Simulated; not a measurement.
# Sn2Cd2Se8Li4, r2SCAN: a self-consistent calculation at fixed positions

Program: an electronic-structure code (development build), plane waves with its own PAW datasets. The cell is a known structure type with other elements put in, at an estimated volume. It was generated, and needn't be a real material.

## Input

Lengths are in Å, energies in eV and positions fractional. Keys for the starting density, mixing and convergence are left out.

```yaml
crystal:
  lattice:
    - [8.302584, 0.0, 0.0]
    - [0.0, 7.272419, 0.0]
    - [0.0, 0.0, 6.771686]
  atoms:
    - { symbol: Sn, position: [0.5, 0.16993, 0.80797] }
    - { symbol: Sn, position: [0.0, 0.83007, 0.30797] }
    - { symbol: Cd, position: [0.5, 0.84284, 0.30459] }
    - { symbol: Cd, position: [0.0, 0.15716, 0.80459] }
    - { symbol: Se, position: [0.5, 0.18476, 0.1754] }
    - { symbol: Se, position: [0.0, 0.81524, 0.6754] }
    - { symbol: Se, position: [0.5, 0.84406, 0.6973] }
    - { symbol: Se, position: [0.0, 0.15594, 0.1973] }
    - { symbol: Se, position: [0.25928, 0.3368, 0.6806] }
    - { symbol: Se, position: [0.24072, 0.6632, 0.1806] }
    - { symbol: Se, position: [0.74072, 0.3368, 0.6806] }
    - { symbol: Se, position: [0.75928, 0.6632, 0.1806] }
    - { symbol: Li, position: [0.2453, 0.3324, 0.304] }
    - { symbol: Li, position: [0.2547, 0.6676, 0.804] }
    - { symbol: Li, position: [0.7547, 0.3324, 0.304] }
    - { symbol: Li, position: [0.7453, 0.6676, 0.804] }
kpoints:
  mp_grid: { grid: [2, 3, 3], shift: [0.5, 0.0, 0.5] }
magnetization:
  spin_polarized: false
scf:
  occupations: { method: fermi_dirac }
  lower_state_search: "off"
hamiltonian:
  pseudopotentials: { kind: paw }
  xc: r2scan
basis:
  ecutwfc: 500
```

## Result

- Free energy: -73274.0418 eV per cell, -4579.6276 eV per atom (its zero depends on the PAW datasets)
- Energy extrapolated to zero smearing: -73274.0418 eV per cell
- Valence electrons: 208
- k-points at the start of the run: 4
- Spin: not polarised

Electrons near each atom are the smooth valence density's integral over a sphere (radii in Å: Sn 1.40, Cd 1.40, Se 1.40, Li 1.40). The spheres may overlap, only waves up to 11 Å⁻¹ are summed, and the values aren't ionic charges.

| Atom | Electrons |
|---|---|
| Sn 1 | 12.38 |
| Sn 2 | 12.38 |
| Cd 3 | 18.74 |
| Cd 4 | 18.74 |
| Se 5 | 15.15 |
| Se 6 | 15.15 |
| Se 7 | 15.15 |
| Se 8 | 15.15 |
| Se 9 | 15.14 |
| Se 10 | 15.14 |
| Se 11 | 15.14 |
| Se 12 | 15.14 |
| Li 13 | 2.82 |
| Li 14 | 2.82 |
| Li 15 | 2.82 |
| Li 16 | 2.82 |

Long-wave Fourier components of the smooth valence density, as its integral over the cell times exp(-iG·r), in electrons:

| h k l | d, Å | Re | Im |
|---|---|---|---|
| 0 1 0 | 7.272 | 24.6 | 0.00 |
| 1 1 0 | 5.471 | 0.00 | -4.03 |
| 1 -1 0 | 5.471 | 0.00 | 4.03 |
| 1 0 1 | 5.248 | 1.33 | 6.72 |
| 1 0 -1 | 5.248 | 1.33 | -6.72 |
| 0 1 1 | 4.956 | 35.3 | -12.6 |
| 0 1 -1 | 4.956 | -35.3 | -12.6 |
| 1 1 1 | 4.255 | 1.78 | 4.55 |
| 1 1 -1 | 4.255 | 1.78 | -4.55 |
| 1 -1 1 | 4.255 | 1.78 | 4.55 |
| 1 -1 -1 | 4.255 | 1.78 | -4.55 |
| 2 0 0 | 4.151 | 43.3 | 0.00 |
| 0 2 0 | 3.636 | -74.4 | 0.00 |
| 2 1 0 | 3.605 | 77.7 | 0.00 |

This state isn't known to be the ground state.
